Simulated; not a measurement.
# KTe2Lu, PBE: a self-consistent calculation at fixed positions

Program: an electronic-structure code (development build), plane waves with its own PAW datasets. The cell is a known structure type with other elements put in, then strained and with its atoms displaced. It was generated, and needn't be a real material.

## Input

Lengths are in Å, energies in eV and positions fractional. Keys for the starting density, mixing and convergence are left out.

```yaml
crystal:
  lattice:
    - [2.290375, 4.023194, 0.047848]
    - [-2.25396, 4.00217, 0.018089]
    - [-2.214205, 1.393429, 8.059505]
  atoms:
    - { symbol: K, position: [0.49557, 0.975785, 0.51283] }
    - { symbol: Te, position: [0.291498, 0.486893, 0.778314] }
    - { symbol: Te, position: [0.726084, 0.527658, 0.213924] }
    - { symbol: Lu, position: [0.005991, 0.983168, 0.98861] }
kpoints:
  mp_grid: { grid: [5, 5, 3], shift: [0.0, 0.0, 0.0] }
magnetization:
  spin_polarized: false
scf:
  occupations: { method: gaussian, width: 0.0949 }
  lower_state_search: "off"
hamiltonian:
  pseudopotentials: { kind: paw }
  xc: pbe
basis:
  ecutwfc: 420
```

## Result

- Free energy: -30235.1835 eV per cell, -7558.7959 eV per atom (its zero depends on the PAW datasets)
- Energy extrapolated to zero smearing: -30235.1835 eV per cell
- Valence electrons: 66
- k-points at the start of the run: 38
- Spin: not polarised

Electrons near each atom are the smooth valence density's integral over a sphere (radii in Å: K 1.40, Te 1.40, Lu 1.40). The spheres may overlap, only waves up to 11 Å⁻¹ are summed, and the values aren't ionic charges.

| Atom | Electrons |
|---|---|
| K 1 | 7.85 |
| Te 2 | 14.22 |
| Te 3 | 14.16 |
| Lu 4 | 22.63 |

Long-wave Fourier components of the smooth valence density, as its integral over the cell times exp(-iG·r), in electrons:

| h k l | d, Å | Re | Im |
|---|---|---|---|
| 0 0 1 | 8.062 | 21.1 | 2.42 |
| 0 0 2 | 4.031 | 4.08 | 0.74 |
| 1 1 0 | 3.948 | 15.2 | 0.05 |
| 1 0 0 | 3.929 | 8.56 | -0.66 |
| 0 1 1 | 3.886 | 11.2 | 3.01 |
| 1 1 1 | 3.827 | 3.32 | 4.97 |
| 1 0 -1 | 3.750 | 2.57 | 0.36 |
| 0 1 0 | 3.749 | 2.69 | 3.96 |
| 1 0 1 | 3.348 | 42.5 | -0.26 |
| 1 1 -1 | 3.318 | 43.5 | -1.21 |
| 0 1 2 | 3.296 | 42.5 | 4.44 |
| 1 1 2 | 3.113 | 2.84 | 4.05 |
| 0 1 -1 | 3.059 | 6.09 | -0.12 |
| 1 0 -2 | 3.040 | 8.18 | -3.66 |

This state isn't known to be the ground state.
